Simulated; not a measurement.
# DyAs, a composed functional: a self-consistent calculation at fixed positions

Program: an electronic-structure code (development build), plane waves with its own PAW datasets. The cell matches entry 9008623 of the Crystallography Open Database, at 1.011 times its volume per atom.

## Input

Lengths are in Å, energies in eV and positions fractional. Keys for the starting density, mixing and convergence are left out.

```yaml
crystal:
  lattice:
    - [0.0, 2.90089308, 2.90089308]
    - [2.90089308, 0.0, 2.90089308]
    - [2.90089308, 2.90089308, 0.0]
  atoms:
    - { symbol: Dy, position: [0.0, 0.0, 0.0] }
    - { symbol: As, position: [0.5, 0.5, 0.5] }
kpoints:
  mp_grid: { grid: [5, 5, 5], shift: [0.0, 0.0, 0.0] }
magnetization:
  spin_polarized: false
scf:
  occupations: { method: fermi_dirac, width: 0.0437 }
  lower_state_search: "off"
hamiltonian:
  pseudopotentials: { kind: paw }
  xc: { exchange: { pbe: 0.69, b88: 0.31 }, correlation: pbe }
basis:
  ecutwfc: 420
```

## Result

- Free energy: -15473.1248 eV per cell, -7736.5624 eV per atom (its zero depends on the PAW datasets)
- Energy extrapolated to zero smearing: -15472.9977 eV per cell
- Valence electrons: 35
- k-points at the start of the run: 10
- Spin: not polarised

Electrons near each atom are the smooth valence density's integral over a sphere (radii in Å: Dy 1.40, As 1.40). The spheres may overlap, only waves up to 11 Å⁻¹ are summed, and the values aren't ionic charges.

| Atom | Electrons |
|---|---|
| Dy 1 | 17.86 |
| As 2 | 14.16 |

Long-wave Fourier components of the smooth valence density, as its integral over the cell times exp(-iG·r), in electrons:

| h k l | d, Å | Re | Im |
|---|---|---|---|
| 0 0 1 | 3.350 | 2.76 | 0.00 |
| 0 1 0 | 3.350 | 2.76 | 0.00 |
| 1 0 0 | 3.350 | 2.76 | 0.00 |
| 1 1 1 | 3.350 | 2.76 | 0.00 |
| 0 1 1 | 2.901 | 22.2 | 0.00 |
| 1 0 1 | 2.901 | 22.2 | 0.00 |
| 1 1 0 | 2.901 | 22.2 | 0.00 |
| 0 1 -1 | 2.051 | 16.2 | 0.00 |
| 1 0 -1 | 2.051 | 16.2 | 0.00 |
| 1 1 2 | 2.051 | 16.2 | 0.00 |
| 1 -1 0 | 2.051 | 16.2 | 0.00 |
| 1 2 1 | 2.051 | 16.2 | 0.00 |
| 2 1 1 | 2.051 | 16.2 | 0.00 |
| 0 1 2 | 1.749 | 1.10 | 0.00 |

This state isn't known to be the ground state.
